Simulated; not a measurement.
# Eu4F12, PBE: a self-consistent calculation at fixed positions

Program: an electronic-structure code (development build), plane waves with its own PAW datasets. The cell is strained, with displaced atoms. It was generated, and needn't be a real material.

## Input

Lengths are in Å, energies in eV and positions fractional. Keys for the starting density, mixing and convergence are left out.

```yaml
crystal:
  lattice:
    - [6.805364, -0.011925, -0.000187]
    - [-0.012641, 7.229176, -0.026886]
    - [-0.000124, -0.016838, 4.514137]
  atoms:
    - { symbol: Eu, position: [0.376464, 0.258789, 0.069435] }
    - { symbol: Eu, position: [0.145181, 0.744142, 0.549923] }
    - { symbol: Eu, position: [0.876762, 0.243829, 0.466051] }
    - { symbol: Eu, position: [0.623503, 0.771375, 0.92116] }
    - { symbol: F, position: [0.511939, 0.251402, 0.560967] }
    - { symbol: F, position: [0.955471, 0.757821, 0.085964] }
    - { symbol: F, position: [0.023003, 0.275246, 0.906922] }
    - { symbol: F, position: [0.462503, 0.748702, 0.433654] }
    - { symbol: F, position: [0.18681, 0.042416, 0.410687] }
    - { symbol: F, position: [0.339041, 0.941849, 0.867524] }
    - { symbol: F, position: [0.665252, 0.46076, 0.098164] }
    - { symbol: F, position: [0.810869, 0.563869, 0.6001] }
    - { symbol: F, position: [0.825578, 0.91809, 0.559123] }
    - { symbol: F, position: [0.636882, 0.070708, 0.082991] }
    - { symbol: F, position: [0.323191, 0.552182, 0.90113] }
    - { symbol: F, position: [0.157829, 0.431754, 0.355175] }
kpoints:
  mp_grid: { grid: [3, 3, 4], shift: [0.0, 0.5, 0.5] }
magnetization:
  spin_polarized: false
scf:
  occupations: { method: fermi_dirac }
  lower_state_search: "off"
hamiltonian:
  pseudopotentials: { kind: paw }
  xc: pbe
basis:
  ecutwfc: 420
```

## Result

- Free energy: -44766.2112 eV per cell, -2797.8882 eV per atom (its zero depends on the PAW datasets)
- Energy extrapolated to zero smearing: -44764.6310 eV per cell
- Valence electrons: 152
- k-points at the start of the run: 18
- Spin: not polarised

Electrons near each atom are the smooth valence density's integral over a sphere (radii in Å: Eu 1.40, F 0.96). The spheres may overlap, only waves up to 11 Å⁻¹ are summed, and the values aren't ionic charges.

| Atom | Electrons |
|---|---|
| Eu 1 | 14.57 |
| Eu 2 | 14.55 |
| Eu 3 | 14.50 |
| Eu 4 | 14.54 |
| F 5 | 6.69 |
| F 6 | 6.68 |
| F 7 | 6.70 |
| F 8 | 6.72 |
| F 9 | 6.71 |
| F 10 | 6.72 |
| F 11 | 6.68 |
| F 12 | 6.68 |
| F 13 | 6.71 |
| F 14 | 6.73 |
| F 15 | 6.71 |
| F 16 | 6.72 |

Long-wave Fourier components of the smooth valence density, as its integral over the cell times exp(-iG·r), in electrons:

| h k l | d, Å | Re | Im |
|---|---|---|---|
| 0 1 0 | 7.229 | -0.24 | 1.42 |
| 1 0 0 | 6.805 | -4.10 | -1.93 |
| 1 -1 0 | 4.964 | -1.62 | 1.08 |
| 1 1 0 | 4.947 | -4.05 | 0.21 |
| 0 0 1 | 4.514 | -2.95 | 1.14 |
| 0 1 -1 | 3.842 | 12.6 | -3.48 |
| 0 1 1 | 3.816 | -17.8 | -0.53 |
| 1 0 -1 | 3.762 | -24.5 | 2.09 |
| 1 0 1 | 3.762 | -28.5 | -0.51 |
| 0 2 0 | 3.615 | -32.3 | 5.79 |
| 2 0 0 | 3.403 | -4.23 | 1.90 |
| 1 -1 1 | 3.348 | 14.0 | -1.34 |
| 1 1 -1 | 3.343 | -28.5 | 3.87 |
| 1 -1 -1 | 3.331 | 21.0 | 4.14 |

This state isn't known to be the ground state.
